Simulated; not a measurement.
# LiCl, a composed functional: a self-consistent calculation at fixed positions

Program: an electronic-structure code (development build), plane waves with its own PAW datasets. The cell is a known structure type with other elements put in, at an estimated volume, with no exact symmetry. It was generated, and needn't be a real material.

## Input

Lengths are in Å, energies in eV and positions fractional. Keys for the starting density, mixing and convergence are left out.

```yaml
crystal:
  lattice:
    - [0.00457726, 2.394514, 2.35530359]
    - [2.39470756, 0.01244996, 2.34742991]
    - [2.40869907, 2.40063282, -0.00154254]
  atoms:
    - { symbol: Li, position: [0.995762, 0.988107, 0.020472] }
    - { symbol: Cl, position: [0.472891, 0.512728, 0.475275] }
kpoints:
  mp_grid: { grid: [7, 7, 6], shift: [0.0, 0.0, 0.0] }
magnetization:
  spin_polarized: false
scf:
  occupations: { method: tetrahedron }
  lower_state_search: "off"
hamiltonian:
  pseudopotentials: { kind: paw }
  xc:
    exchange: { pbe: { weight: 1.0, kappa: 0.917, mu: 0.2578 } }
    correlation: { pbe: { weight: 1.0, beta: 0.0541 } }
basis:
  ecutwfc: 420
```

## Result

- Free energy: -1299.4843 eV per cell, -649.7421 eV per atom (its zero depends on the PAW datasets)
- Valence electrons: 10
- k-points at the start of the run: 148
- Spin: not polarised

Electrons near each atom are the smooth valence density's integral over a sphere (radii in Å: Li 1.40, Cl 1.28). The spheres may overlap, only waves up to 11 Å⁻¹ are summed, and the values aren't ionic charges.

| Atom | Electrons |
|---|---|
| Li 1 | 3.21 |
| Cl 2 | 6.38 |

Long-wave Fourier components of the smooth valence density, as its integral over the cell times exp(-iG·r), in electrons:

| h k l | d, Å | Re | Im |
|---|---|---|---|
| 0 0 1 | 2.757 | -1.34 | -0.73 |
| 1 1 1 | 2.755 | -1.27 | -0.83 |
| 1 0 0 | 2.748 | -1.31 | -0.49 |
| 0 1 0 | 2.736 | -1.33 | 0.39 |
| 0 1 1 | 2.399 | 4.03 | 0.09 |
| 1 0 1 | 2.391 | 3.87 | 0.58 |
| 1 1 0 | 2.352 | 3.88 | 0.37 |
| 1 1 2 | 1.700 | 1.94 | 0.05 |
| 1 -1 0 | 1.687 | 1.95 | 0.09 |
| 1 0 -1 | 1.683 | 1.94 | 0.22 |
| 2 1 1 | 1.679 | 1.89 | 0.25 |
| 1 2 1 | 1.676 | 1.93 | 0.16 |
| 0 1 -1 | 1.675 | 1.89 | 0.13 |
| 0 1 2 | 1.448 | 1.05 | -0.25 |

This state isn't known to be the ground state.
